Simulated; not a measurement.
# BiO3, r2SCAN: a self-consistent calculation at fixed positions

Program: an electronic-structure code (development build), plane waves with its own PAW datasets. The system is an isolated atom, molecule or cluster in a periodic box.

## Input

Lengths are in Å, energies in eV and positions fractional. Keys for the starting density, mixing and convergence are left out.

```yaml
crystal:
  lattice:
    - [12.314664, 0.0, 0.0]
    - [0.0, 12.314664, 0.0]
    - [0.0, 0.0, 12.314664]
  atoms:
    - { symbol: Bi, position: [0.5, 0.5, 0.5] }
    - { symbol: O, position: [0.645217762, 0.5, 0.559657898] }
    - { symbol: O, position: [0.427391119, 0.625762271, 0.559657898] }
    - { symbol: O, position: [0.427391119, 0.374237729, 0.559657898] }
kpoints:
  mp_grid: { grid: [1, 1, 1], shift: [0.0, 0.0, 0.0] }
magnetization:
  spin_polarized: false
scf:
  occupations: { method: fermi_dirac, width: 0.0355 }
  lower_state_search: "off"
hamiltonian:
  pseudopotentials: { kind: paw }
  xc: r2scan
basis:
  ecutwfc: 500
```

## Result

- Free energy: -14105.1390 eV per cell, -3526.2848 eV per atom (its zero depends on the PAW datasets)
- Energy extrapolated to zero smearing: -14105.0933 eV per cell
- Valence electrons: 33
- k-points at the start of the run: 1
- Spin: not polarised

Electrons near each atom are the smooth valence density's integral over a sphere (radii in Å: Bi 1.40, O 0.95). The spheres may overlap, only waves up to 11 Å⁻¹ are summed, and the values aren't ionic charges.

| Atom | Electrons |
|---|---|
| Bi 1 | 13.30 |
| O 2 | 5.47 |
| O 3 | 5.47 |
| O 4 | 5.47 |

Long-wave Fourier components of the smooth valence density, as its integral over the cell times exp(-iG·r), in electrons:

| h k l | d, Å | Re | Im |
|---|---|---|---|
| 0 0 1 | 12.315 | -30.8 | 6.82 |
| 0 1 0 | 12.315 | -28.3 | 0.00 |
| 1 0 0 | 12.315 | -28.3 | -0.56 |
| 0 1 1 | 8.708 | 26.5 | -5.35 |
| 0 1 -1 | 8.708 | 26.5 | 5.35 |
| 1 0 1 | 8.708 | 26.7 | -4.84 |
| 1 0 -1 | 8.708 | 26.3 | 5.86 |
| 1 1 0 | 8.708 | 24.2 | -1.04 |
| 1 -1 0 | 8.708 | 24.2 | -1.04 |
| 1 1 1 | 7.110 | -22.4 | 5.03 |
| 1 1 -1 | 7.110 | -23.1 | -3.13 |
| 1 -1 1 | 7.110 | -22.4 | 5.03 |
| 1 -1 -1 | 7.110 | -23.1 | -3.13 |
| 0 0 2 | 6.157 | 24.8 | -11.8 |

This state isn't known to be the ground state.
